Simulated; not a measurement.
# Ni2Y2In4, r2SCAN: a self-consistent calculation at fixed positions

Program: an electronic-structure code (development build), plane waves with its own PAW datasets. The cell is strained, with displaced atoms. It was generated, and needn't be a real material.

## Input

Lengths are in Å, energies in eV and positions fractional. Keys for the starting density, mixing and convergence are left out.

```yaml
crystal:
  lattice:
    - [4.300454, -0.004083, 0.000393]
    - [2.155156, -5.188488, -0.002563]
    - [-0.000664, -0.003866, -7.258562]
  atoms:
    - { symbol: Ni, position: [0.791031, 0.418686, 0.736998] }
    - { symbol: Ni, position: [0.288797, 0.537494, 0.228807] }
    - { symbol: "Y", position: [0.090165, 0.858349, 0.761123] }
    - { symbol: "Y", position: [0.910523, 0.197196, 0.245533] }
    - { symbol: In, position: [0.409716, 0.284696, 0.915328] }
    - { symbol: In, position: [0.646648, 0.713776, 0.447322] }
    - { symbol: In, position: [0.679299, 0.721053, 0.047476] }
    - { symbol: In, position: [0.377883, 0.311061, 0.56275] }
kpoints:
  mp_grid: { grid: [5, 4, 3], shift: [0.5, 0.5, 0.0] }
magnetization:
  spin_polarized: false
scf:
  occupations: { method: fermi_dirac, width: 0.0175 }
  lower_state_search: "off"
hamiltonian:
  pseudopotentials: { kind: paw }
  xc: r2scan
basis:
  ecutwfc: 500
```

## Result

- Free energy: -41860.4651 eV per cell, -5232.5581 eV per atom (its zero depends on the PAW datasets)
- Energy extrapolated to zero smearing: -41860.4620 eV per cell
- Valence electrons: 110
- k-points at the start of the run: 30
- Spin: not polarised

Electrons near each atom are the smooth valence density's integral over a sphere (radii in Å: Ni 1.38, Y 1.40, In 1.40). The spheres may overlap, only waves up to 11 Å⁻¹ are summed, and the values aren't ionic charges.

| Atom | Electrons |
|---|---|
| Ni 1 | 17.89 |
| Ni 2 | 17.74 |
| Y 3 | 8.87 |
| Y 4 | 8.87 |
| In 5 | 11.80 |
| In 6 | 11.63 |
| In 7 | 11.66 |
| In 8 | 11.79 |

Long-wave Fourier components of the smooth valence density, as its integral over the cell times exp(-iG·r), in electrons:

| h k l | d, Å | Re | Im |
|---|---|---|---|
| 0 0 1 | 7.259 | 1.21 | 3.26 |
| 0 1 0 | 5.186 | -32.9 | -5.01 |
| 0 1 1 | 4.222 | 14.2 | 4.11 |
| 0 1 -1 | 4.218 | -11.4 | -0.82 |
| 1 1 0 | 3.975 | 2.52 | 1.43 |
| 1 0 0 | 3.970 | -12.5 | 4.34 |
| 0 0 2 | 3.629 | -16.9 | -3.86 |
| 1 1 1 | 3.487 | 10.7 | 3.05 |
| 1 1 -1 | 3.486 | -10.4 | 4.87 |
| 1 0 -1 | 3.484 | 13.2 | -4.68 |
| 1 0 1 | 3.482 | -12.0 | 3.26 |
| 0 1 2 | 2.975 | 14.5 | 14.0 |
| 0 1 -2 | 2.972 | 14.4 | 1.76 |
| 1 2 0 | 2.697 | 7.34 | -7.38 |

This state isn't known to be the ground state.
